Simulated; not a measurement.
# Bi2C, a composed functional: a self-consistent calculation at fixed positions

Program: an electronic-structure code (development build), plane waves with its own PAW datasets. The cell is a known structure type with other elements put in, then strained and with its atoms displaced. It was generated, and needn't be a real material.

## Input

Lengths are in Å, energies in eV and positions fractional. Keys for the starting density, mixing and convergence are left out.

```yaml
crystal:
  lattice:
    - [-0.001264, 3.079052, 3.095976]
    - [3.099286, -0.003586, 3.098298]
    - [3.106813, 3.0889, -0.011112]
  atoms:
    - { symbol: Bi, position: [0.237112, 0.286111, 0.245038] }
    - { symbol: Bi, position: [0.713275, 0.747568, 0.80087] }
    - { symbol: C, position: [0.050944, 0.01768, 0.980487] }
kpoints:
  mp_grid: { grid: [5, 5, 5], shift: [0.0, 0.0, 0.5] }
magnetization:
  spin_polarized: false
scf:
  occupations: { method: methfessel_paxton, width: 0.2229 }
  lower_state_search: "off"
hamiltonian:
  pseudopotentials: { kind: paw }
  xc:
    exchange: { pbe: { weight: 1.0, kappa: 0.804, mu: 0.2339 } }
    correlation: pbe
basis:
  ecutwfc: 420
```

## Result

- Free energy: -25088.4936 eV per cell, -8362.8312 eV per atom (its zero depends on the PAW datasets)
- Energy extrapolated to zero smearing: -25088.4941 eV per cell
- Valence electrons: 34
- k-points at the start of the run: 63
- Spin: not polarised

Electrons near each atom are the smooth valence density's integral over a sphere (radii in Å: Bi 1.40, C 1.06). The spheres may overlap, only waves up to 11 Å⁻¹ are summed, and the values aren't ionic charges.

| Atom | Electrons |
|---|---|
| Bi 1 | 12.93 |
| Bi 2 | 12.97 |
| C 3 | 3.45 |

Long-wave Fourier components of the smooth valence density, as its integral over the cell times exp(-iG·r), in electrons:

| h k l | d, Å | Re | Im |
|---|---|---|---|
| 0 0 1 | 3.587 | 5.97 | -0.15 |
| 0 1 0 | 3.576 | 0.51 | -0.06 |
| 1 0 0 | 3.572 | 1.27 | -1.03 |
| 1 1 1 | 3.570 | 3.03 | -0.87 |
| 0 1 1 | 3.104 | -13.4 | 4.06 |
| 1 1 0 | 3.103 | -13.8 | -1.80 |
| 1 0 1 | 3.086 | -13.8 | -0.66 |
| 1 0 -1 | 2.197 | 10.8 | 2.35 |
| 0 1 -1 | 2.193 | 11.2 | 0.04 |
| 1 2 1 | 2.191 | 11.3 | -2.61 |
| 1 1 2 | 2.191 | 11.3 | -2.65 |
| 1 -1 0 | 2.186 | 11.3 | 2.34 |
| 2 1 1 | 2.183 | 11.3 | -0.20 |
| 1 1 -1 | 1.874 | -1.96 | -1.01 |

This state isn't known to be the ground state.
